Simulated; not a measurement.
# PbCrO3, a composed functional: a self-consistent calculation at fixed positions

Program: an electronic-structure code (development build), plane waves with its own PAW datasets. The cell is a known structure type with other elements put in, at an estimated volume. It was generated, and needn't be a real material.

## Input

Lengths are in Å, energies in eV and positions fractional. Keys for the starting density, mixing and convergence are left out.

```yaml
crystal:
  lattice:
    - [3.81658121, 0.0, 0.0]
    - [0.0, 3.81658121, 0.0]
    - [0.0, 0.0, 4.07891613]
  atoms:
    - { symbol: Pb, position: [0.0, 0.0, 0.0] }
    - { symbol: Cr, position: [0.5, 0.5, 0.541], spin: 3.0 }
    - { symbol: O, position: [0.5, 0.5, 0.1148] }
    - { symbol: O, position: [0.5, 0.0, 0.6208] }
    - { symbol: O, position: [0.0, 0.5, 0.6208] }
kpoints:
  mp_grid: { grid: [5, 5, 5], shift: [0, 0, 0] }
magnetization:
  spin_polarized: true
scf:
  occupations: { method: fermi_dirac }
hamiltonian:
  pseudopotentials: { kind: paw }
  xc: { preset: r2scan0, exx: 0.181 }
basis:
  ecutwfc: 500
```

## Result

- Free energy: -17005.6431 eV per cell, -3401.1286 eV per atom (its zero depends on the PAW datasets)
- Energy extrapolated to zero smearing: -17005.6429 eV per cell
- Valence electrons: 46
- k-points at the start of the run: 18
- Spin: collinear
- Total spin moment of the cell: about 2.0 μB

Electrons near each atom are the smooth valence density's integral over a sphere (radii in Å: Pb 1.40, Cr 1.40, O 0.95). The spheres may overlap, only waves up to 11 Å⁻¹ are summed, and the values aren't ionic charges. The spin moments are the program's own, from other spheres that don't overlap.

| Atom | Electrons | Spin moment, μB |
|---|---|---|
| Pb 1 | 11.86 | -0.01 |
| Cr 2 | 14.49 | 1.68 |
| O 3 | 5.73 | -0.12 |
| O 4 | 5.77 | 0.00 |
| O 5 | 5.77 | 0.00 |

Long-wave Fourier components of the smooth valence density, as the integral over the cell of the density times exp(-iG·r), in electrons:

| h k l | d, Å | Re | Im |
|---|---|---|---|
| 0 0 1 | 4.079 | -4.56 | 6.38 |
| 0 1 0 | 3.817 | -6.30 | 0.00 |
| 1 0 0 | 3.817 | -6.30 | 0.00 |
| 0 1 1 | 2.787 | 12.1 | 0.60 |
| 0 1 -1 | 2.787 | 12.1 | -0.60 |
| 1 0 1 | 2.787 | 12.1 | 0.60 |
| 1 0 -1 | 2.787 | 12.1 | -0.60 |
| 1 1 0 | 2.699 | 10.9 | 0.00 |
| 1 -1 0 | 2.699 | 11.0 | 0.00 |
| 1 1 1 | 2.251 | 5.89 | -5.41 |
| 1 1 -1 | 2.251 | 5.89 | 5.41 |
| 1 -1 1 | 2.251 | 5.90 | -5.43 |
| 1 -1 -1 | 2.251 | 5.90 | 5.43 |
| 0 0 2 | 2.039 | 11.0 | -12.7 |

This state isn't known to be the ground state. A hybrid can settle in a wrong state on a partly filled d or f shell, so these values are doubtful.
